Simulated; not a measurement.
# Sr2Y2H2F2, PBE0: a self-consistent calculation at fixed positions

Program: an electronic-structure code (development build), plane waves with its own PAW datasets. The cell is a known structure type with other elements put in, at an estimated volume. It was generated, and needn't be a real material.

## Input

Lengths are in Å, energies in eV and positions fractional. Keys for the starting density, mixing and convergence are left out.

```yaml
crystal:
  lattice:
    - [3.957128, 0.0, 0.0]
    - [0.0, 3.957128, 0.0]
    - [0.0, 0.0, 8.661469]
  atoms:
    - { symbol: Sr, position: [0.25, 0.25, 0.1677] }
    - { symbol: Sr, position: [0.75, 0.75, 0.8323] }
    - { symbol: "Y", position: [0.25, 0.25, 0.6648] }
    - { symbol: "Y", position: [0.75, 0.75, 0.3352] }
    - { symbol: H, position: [0.25, 0.75, 0.0] }
    - { symbol: H, position: [0.75, 0.25, 0.0] }
    - { symbol: F, position: [0.25, 0.75, 0.5] }
    - { symbol: F, position: [0.75, 0.25, 0.5] }
kpoints:
  mp_grid: { grid: [3, 3, 1], shift: [0, 0, 0] }
magnetization:
  spin_polarized: false
scf:
  occupations: { method: fermi_dirac }
hamiltonian:
  pseudopotentials: { kind: paw }
  xc: pbe0
basis:
  ecutwfc: 420
```

## Result

The hybrid ran on the mesh above. Its free energy and density were then corrected to a 5×5×2 mesh, by adding the change that a PBE run showed between the two meshes.

- Free energy: -16441.6212 eV per cell, -2055.2026 eV per atom (its zero depends on the PAW datasets)
- Valence electrons: 58
- k-points at the start of the run: 3
- Spin: not polarised

Electrons near each atom are the smooth valence density's integral over a sphere (radii in Å: Sr 1.40, Y 1.40, H 0.66, F 0.96). The spheres may overlap, only waves up to 11 Å⁻¹ are summed, and the values aren't ionic charges.

| Atom | Electrons |
|---|---|
| Sr 1 | 8.25 |
| Sr 2 | 8.25 |
| Y 3 | 8.89 |
| Y 4 | 8.89 |
| H 5 | 0.62 |
| H 6 | 0.62 |
| F 7 | 6.76 |
| F 8 | 6.76 |

Long-wave Fourier components of the smooth valence density, as its integral over the cell times exp(-iG·r), in electrons:

| h k l | d, Å | Re | Im |
|---|---|---|---|
| 0 0 1 | 8.662 | -12.7 | 0.00 |
| 0 0 2 | 4.331 | 0.36 | 0.00 |
| 0 1 1 | 3.599 | 0.98 | 0.00 |
| 0 1 -1 | 3.599 | -0.98 | 0.00 |
| 1 0 1 | 3.599 | 0.98 | 0.00 |
| 1 0 -1 | 3.599 | -0.98 | 0.00 |
| 0 1 2 | 2.921 | -16.6 | 0.00 |
| 0 1 -2 | 2.921 | 16.6 | 0.00 |
| 1 0 2 | 2.921 | -16.6 | 0.00 |
| 1 0 -2 | 2.921 | 16.6 | 0.00 |
| 0 0 3 | 2.887 | -7.94 | 0.00 |
| 1 1 0 | 2.798 | -5.65 | 0.00 |
| 1 -1 0 | 2.798 | 5.65 | 0.00 |
| 1 1 1 | 2.663 | -8.17 | 0.00 |

This state isn't known to be the ground state.
